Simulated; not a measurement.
# LiP2, PBEsol: a self-consistent calculation at fixed positions

Program: an electronic-structure code (development build), plane waves with its own PAW datasets. The cell is a known structure type with other elements put in, at an estimated volume. It was generated, and needn't be a real material.

## Input

Lengths are in Å, energies in eV and positions fractional. Keys for the starting density, mixing and convergence are left out.

```yaml
crystal:
  lattice:
    - [2.948303, 1.809051, 0.0]
    - [2.948303, -1.809051, 0.0]
    - [0.002754, 0.0, -4.155498]
  atoms:
    - { symbol: Li, position: [0.0, 0.0, 0.0] }
    - { symbol: P, position: [0.68935, 0.68935, 0.71167] }
    - { symbol: P, position: [0.31065, 0.31065, 0.28833] }
kpoints:
  mp_grid: { grid: [6, 6, 4], shift: [0.0, 0.0, 0.0] }
magnetization:
  spin_polarized: false
scf:
  occupations: { method: gaussian, width: 0.0689 }
  lower_state_search: "off"
hamiltonian:
  pseudopotentials: { kind: paw }
  xc: pbesol
basis:
  ecutwfc: 420
```

## Result

- Free energy: -1681.9630 eV per cell, -560.6543 eV per atom (its zero depends on the PAW datasets)
- Energy extrapolated to zero smearing: -1681.9599 eV per cell
- Valence electrons: 13
- k-points at the start of the run: 47
- Spin: not polarised

Electrons near each atom are the smooth valence density's integral over a sphere (radii in Å: Li 1.40, P 1.39). The spheres may overlap, only waves up to 11 Å⁻¹ are summed, and the values aren't ionic charges.

| Atom | Electrons |
|---|---|
| Li 1 | 3.62 |
| P 2 | 4.22 |
| P 3 | 4.22 |

Long-wave Fourier components of the smooth valence density, as its integral over the cell times exp(-iG·r), in electrons:

| h k l | d, Å | Re | Im |
|---|---|---|---|
| 0 0 1 | 4.155 | 0.89 | 0.00 |
| 0 1 0 | 3.084 | 0.58 | 0.00 |
| 1 0 0 | 3.084 | 0.58 | 0.00 |
| 1 1 0 | 2.948 | -0.48 | 0.00 |
| 0 1 1 | 2.477 | 0.07 | 0.00 |
| 1 0 1 | 2.477 | 0.07 | 0.00 |
| 0 1 -1 | 2.476 | 3.61 | 0.00 |
| 1 0 -1 | 2.476 | 3.61 | 0.00 |
| 1 1 1 | 2.405 | 3.00 | 0.00 |
| 1 1 -1 | 2.404 | 0.81 | 0.00 |
| 0 0 2 | 2.078 | 0.72 | 0.00 |
| 1 -1 0 | 1.809 | 1.50 | 0.00 |
| 1 2 0 | 1.727 | 1.26 | 0.00 |
| 2 1 0 | 1.727 | 1.26 | 0.00 |

This state isn't known to be the ground state.
